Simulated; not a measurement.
# YbP2Ni2, PBE +U: a self-consistent calculation at fixed positions

Program: an electronic-structure code (development build), plane waves with its own PAW datasets. The cell is a slab in vacuum. It was generated, and needn't be a real material.

## Input

Lengths are in Å, energies in eV and positions fractional. Keys for the starting density, mixing and convergence are left out.

```yaml
crystal:
  lattice:
    - [3.908393, 0.0, 0.0]
    - [0.064869, 3.867679, 0.0]
    - [0.0, 0.0, 16.766994]
  atoms:
    - { symbol: Yb, position: [0.475833, 0.439179, 0.244507], spin: 1.0 }
    - { symbol: P, position: [0.45121, 0.436101, 0.043169] }
    - { symbol: P, position: [0.964971, 0.908461, 0.17039] }
    - { symbol: Ni, position: [0.963739, 0.397469, 0.116847], spin: 2.0 }
    - { symbol: Ni, position: [0.464998, 0.877651, 0.10652], spin: 2.0 }
kpoints:
  mp_grid: { grid: [5, 5, 1], shift: [0.0, 0.5, 0.0] }
magnetization:
  spin_polarized: true
scf:
  occupations: { method: methfessel_paxton, width: 0.1517 }
hamiltonian:
  pseudopotentials: { kind: paw }
  xc: pbe
  hubbard:
    projectors: all-electron-ortho-atomic
    sites:
      - { species: Ni, l: d, u: 6.77, j: 0.49 }
      - { species: Yb, l: f, u: 3.08, j: 0.72 }
basis:
  ecutwfc: 420
```

## Result

- Free energy: -26981.1907 eV per cell, -5396.2381 eV per atom (its zero depends on the PAW datasets)
- Energy extrapolated to zero smearing: -26981.1924 eV per cell
- Valence electrons: 70
- k-points at the start of the run: 13
- Spin: collinear
- Total spin moment of the cell: about 0.8 μB

Electrons near each atom are the smooth valence density's integral over a sphere (radii in Å: Yb 1.40, P 1.39, Ni 1.38). The spheres may overlap, only waves up to 11 Å⁻¹ are summed, and the values aren't ionic charges. The spin moments are the program's own, from other spheres that don't overlap.

| Atom | Electrons | Spin moment, μB |
|---|---|---|
| Yb 1 | 22.09 | 0.06 |
| P 2 | 4.70 | 0.05 |
| P 3 | 5.12 | 0.01 |
| Ni 4 | 18.35 | 0.12 |
| Ni 5 | 18.36 | 0.09 |

Long-wave Fourier components of the smooth valence density, as its integral over the cell times exp(-iG·r), in electrons:

| h k l | d, Å | Re | Im |
|---|---|---|---|
| 0 0 1 | 16.767 | 35.1 | -52.1 |
| 0 0 2 | 8.383 | -15.3 | -41.7 |
| 0 0 3 | 5.589 | -20.3 | -9.71 |
| 0 0 4 | 4.192 | -9.69 | -7.08 |
| 1 0 0 | 3.908 | -18.3 | -2.91 |
| 0 1 0 | 3.868 | -18.7 | -5.01 |
| 1 0 1 | 3.806 | -4.69 | 15.3 |
| 1 0 -1 | 3.806 | -0.19 | -16.5 |
| 0 1 1 | 3.769 | -7.71 | 18.1 |
| 0 1 -1 | 3.769 | 3.12 | -16.2 |
| 1 0 2 | 3.542 | 12.7 | 1.64 |
| 1 0 -2 | 3.542 | 12.6 | 1.20 |
| 0 1 2 | 3.512 | 16.2 | 8.73 |
| 0 1 -2 | 3.512 | 13.6 | 4.51 |

This state isn't known to be the ground state.
